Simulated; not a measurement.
# BrBeAs3, r2SCAN: a self-consistent calculation at fixed positions

Program: an electronic-structure code (development build), plane waves with its own PAW datasets. The cell is a known structure type with other elements put in, at an estimated volume, with no exact symmetry. It was generated, and needn't be a real material.

## Input

Lengths are in Å, energies in eV and positions fractional. Keys for the starting density, mixing and convergence are left out.

```yaml
crystal:
  lattice:
    - [4.03555064, 0.03932758, -0.02655672]
    - [0.03932758, 3.99503233, 0.05987709]
    - [-0.02655672, 0.05987709, 4.16469638]
  atoms:
    - { symbol: Br, position: [0.494118, 0.514492, 0.497473] }
    - { symbol: Be, position: [0.009836, 0.007476, 0.994594] }
    - { symbol: As, position: [0.000118, 0.008895, 0.494193] }
    - { symbol: As, position: [0.492208, 0.002028, 0.99088] }
    - { symbol: As, position: [0.990977, 0.510876, 0.985714] }
kpoints:
  mp_grid: { grid: [5, 5, 4], shift: [0.0, 0.5, 0.5] }
magnetization:
  spin_polarized: false
scf:
  occupations: { method: fermi_dirac }
  lower_state_search: "off"
hamiltonian:
  pseudopotentials: { kind: paw }
  xc: r2scan
basis:
  ecutwfc: 500
```

## Result

- Free energy: -17472.9399 eV per cell, -3494.5880 eV per atom (its zero depends on the PAW datasets)
- Energy extrapolated to zero smearing: -17472.8988 eV per cell
- Valence electrons: 54
- k-points at the start of the run: 50
- Spin: not polarised

Electrons near each atom are the smooth valence density's integral over a sphere (radii in Å: Br 1.40, Be 1.31, As 1.40). The spheres may overlap, only waves up to 11 Å⁻¹ are summed, and the values aren't ionic charges.

| Atom | Electrons |
|---|---|
| Br 1 | 6.29 |
| Be 2 | 3.96 |
| As 3 | 14.30 |
| As 4 | 14.38 |
| As 5 | 14.42 |

Long-wave Fourier components of the smooth valence density, as its integral over the cell times exp(-iG·r), in electrons:

| h k l | d, Å | Re | Im |
|---|---|---|---|
| 0 0 1 | 4.163 | 8.67 | 1.28 |
| 1 0 0 | 4.035 | 8.65 | -0.15 |
| 0 1 0 | 3.993 | 8.63 | 0.33 |
| 0 1 1 | 2.925 | -6.50 | 0.22 |
| 1 0 -1 | 2.917 | -6.48 | 0.10 |
| 1 0 1 | 2.878 | -6.51 | 0.15 |
| 1 1 0 | 2.867 | -6.51 | -1.01 |
| 0 1 -1 | 2.840 | -6.36 | 1.41 |
| 1 -1 0 | 2.810 | -6.42 | -0.97 |
| 1 1 1 | 2.374 | -26.4 | -1.25 |
| 1 -1 -1 | 2.362 | -26.4 | -0.70 |
| 1 1 -1 | 2.348 | -26.2 | 1.84 |
| 1 -1 1 | 2.297 | -25.4 | -3.68 |
| 0 0 2 | 2.082 | 23.3 | 2.76 |

This state isn't known to be the ground state.
